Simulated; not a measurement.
# Mo2Ir2, r2SCAN: a self-consistent calculation at fixed positions

Program: an electronic-structure code (development build), plane waves with its own PAW datasets. The cell is a known structure type with other elements put in, then strained and with its atoms displaced. It was generated, and needn't be a real material.

## Input

Lengths are in Å, energies in eV and positions fractional. Keys for the starting density, mixing and convergence are left out.

```yaml
crystal:
  lattice:
    - [4.278844, -0.049258, -0.007286]
    - [-0.049258, 4.299842, 0.028198]
    - [-0.006113, 0.02366, 3.574603]
  atoms:
    - { symbol: Mo, position: [0.982262, 0.516037, 0.490935] }
    - { symbol: Mo, position: [0.467376, 0.018407, 0.510103] }
    - { symbol: Ir, position: [0.997161, 0.955358, 0.969398] }
    - { symbol: Ir, position: [0.490596, 0.503974, 0.035254] }
kpoints:
  mp_grid: { grid: [4, 4, 5], shift: [0.0, 0.5, 0.5] }
magnetization:
  spin_polarized: false
scf:
  occupations: { method: fermi_dirac }
  lower_state_search: "off"
hamiltonian:
  pseudopotentials: { kind: paw }
  xc: r2scan
basis:
  ecutwfc: 500
```

## Result

- Free energy: -33832.1815 eV per cell, -8458.0454 eV per atom (its zero depends on the PAW datasets)
- Energy extrapolated to zero smearing: -33832.1197 eV per cell
- Valence electrons: 62
- k-points at the start of the run: 40
- Spin: not polarised

Electrons near each atom are the smooth valence density's integral over a sphere (radii in Å: Mo 1.40, Ir 1.40). The spheres may overlap, only waves up to 11 Å⁻¹ are summed, and the values aren't ionic charges.

| Atom | Electrons |
|---|---|
| Mo 1 | 12.64 |
| Mo 2 | 12.58 |
| Ir 3 | 16.08 |
| Ir 4 | 16.04 |

Long-wave Fourier components of the smooth valence density, as the integral over the cell of the density times exp(-iG·r), in electrons:

| h k l | d, Å | Re | Im |
|---|---|---|---|
| 0 1 0 | 4.299 | -0.52 | 3.77 |
| 1 0 0 | 4.278 | 0.17 | -1.49 |
| 0 0 1 | 3.574 | 4.54 | -0.28 |
| 1 -1 0 | 3.068 | 4.90 | -6.01 |
| 1 1 0 | 2.998 | 4.23 | 2.54 |
| 0 1 1 | 2.766 | -0.61 | 7.38 |
| 1 0 -1 | 2.747 | -0.02 | -2.63 |
| 1 0 1 | 2.739 | -0.07 | 3.21 |
| 0 1 -1 | 2.731 | 0.04 | -1.74 |
| 1 -1 -1 | 2.341 | 24.3 | 1.93 |
| 1 -1 1 | 2.315 | 24.9 | 1.35 |
| 1 1 1 | 2.305 | 24.2 | 2.55 |
| 1 1 -1 | 2.289 | 24.6 | 3.11 |
| 0 2 0 | 2.149 | 21.3 | 1.02 |

This state isn't known to be the ground state.
